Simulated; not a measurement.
# VN2Cl2, HSE06: a self-consistent calculation at fixed positions

Program: an electronic-structure code (development build), plane waves with its own PAW datasets. The cell is a known structure type with other elements put in, at an estimated volume. It was generated, and needn't be a real material.

## Input

Lengths are in Å, energies in eV and positions fractional. Keys for the starting density, mixing and convergence are left out.

```yaml
crystal:
  lattice:
    - [-3.803427, 0.0, 0.0]
    - [0.0, -3.98123353, 3.92803583]
    - [0.0, 3.98123353, 3.92803583]
  atoms:
    - { symbol: V, position: [0.0, 0.0, 0.0], spin: 2.0 }
    - { symbol: "N", position: [0.0, 0.75, 0.25], spin: 0.0 }
    - { symbol: "N", position: [0.0, 0.25, 0.75], spin: 0.0 }
    - { symbol: Cl, position: [0.5, 0.226, 0.226], spin: 0.0 }
    - { symbol: Cl, position: [0.5, 0.774, 0.774], spin: 0.0 }
kpoints:
  mp_grid: { grid: [5, 3, 3], shift: [0, 0, 0] }
magnetization:
  spin_polarized: true
scf:
  occupations: { method: fermi_dirac }
hamiltonian:
  pseudopotentials: { kind: paw }
  xc: hse06
basis:
  ecutwfc: 420
```

## Result

- Free energy: -5835.0820 eV per cell, -1167.0164 eV per atom (its zero depends on the PAW datasets)
- Energy extrapolated to zero smearing: -5835.0820 eV per cell
- Valence electrons: 37
- k-points at the start of the run: 12
- Spin: collinear
- Total spin moment of the cell: about -3.0 μB

Electrons near each atom are the smooth valence density's integral over a sphere (radii in Å: V 1.40, N 1.02, Cl 1.28). The spheres may overlap, only waves up to 11 Å⁻¹ are summed, and the values aren't ionic charges. The spin moments are the program's own, from other spheres that don't overlap.

| Atom | Electrons | Spin moment, μB |
|---|---|---|
| V 1 | 12.00 | 1.53 |
| N 2 | 4.25 | -1.78 |
| N 3 | 4.25 | -1.78 |
| Cl 4 | 6.17 | -0.11 |
| Cl 5 | 6.17 | -0.11 |

Long-wave Fourier components of the smooth valence density, as its integral over the cell times exp(-iG·r), in electrons:

| h k l | d, Å | Re | Im |
|---|---|---|---|
| 0 0 1 | 5.592 | 12.7 | 0.00 |
| 0 1 0 | 5.592 | 12.6 | 0.00 |
| 0 1 -1 | 3.981 | 11.2 | 0.00 |
| 0 1 1 | 3.928 | 8.34 | 0.00 |
| 1 0 0 | 3.803 | 7.76 | 0.00 |
| 1 0 1 | 3.145 | 7.33 | 0.00 |
| 1 0 -1 | 3.145 | 7.33 | 0.00 |
| 1 1 0 | 3.145 | 7.29 | 0.00 |
| 1 -1 0 | 3.145 | 7.29 | 0.00 |
| 0 0 2 | 2.796 | -4.09 | 0.00 |
| 0 2 0 | 2.796 | -4.16 | 0.00 |
| 1 1 -1 | 2.750 | -4.33 | 0.00 |
| 1 -1 1 | 2.750 | -4.33 | 0.00 |
| 1 1 1 | 2.732 | 19.5 | 0.00 |

This state isn't known to be the ground state. A hybrid can settle in a wrong state on a partly filled d or f shell, so these values are doubtful.
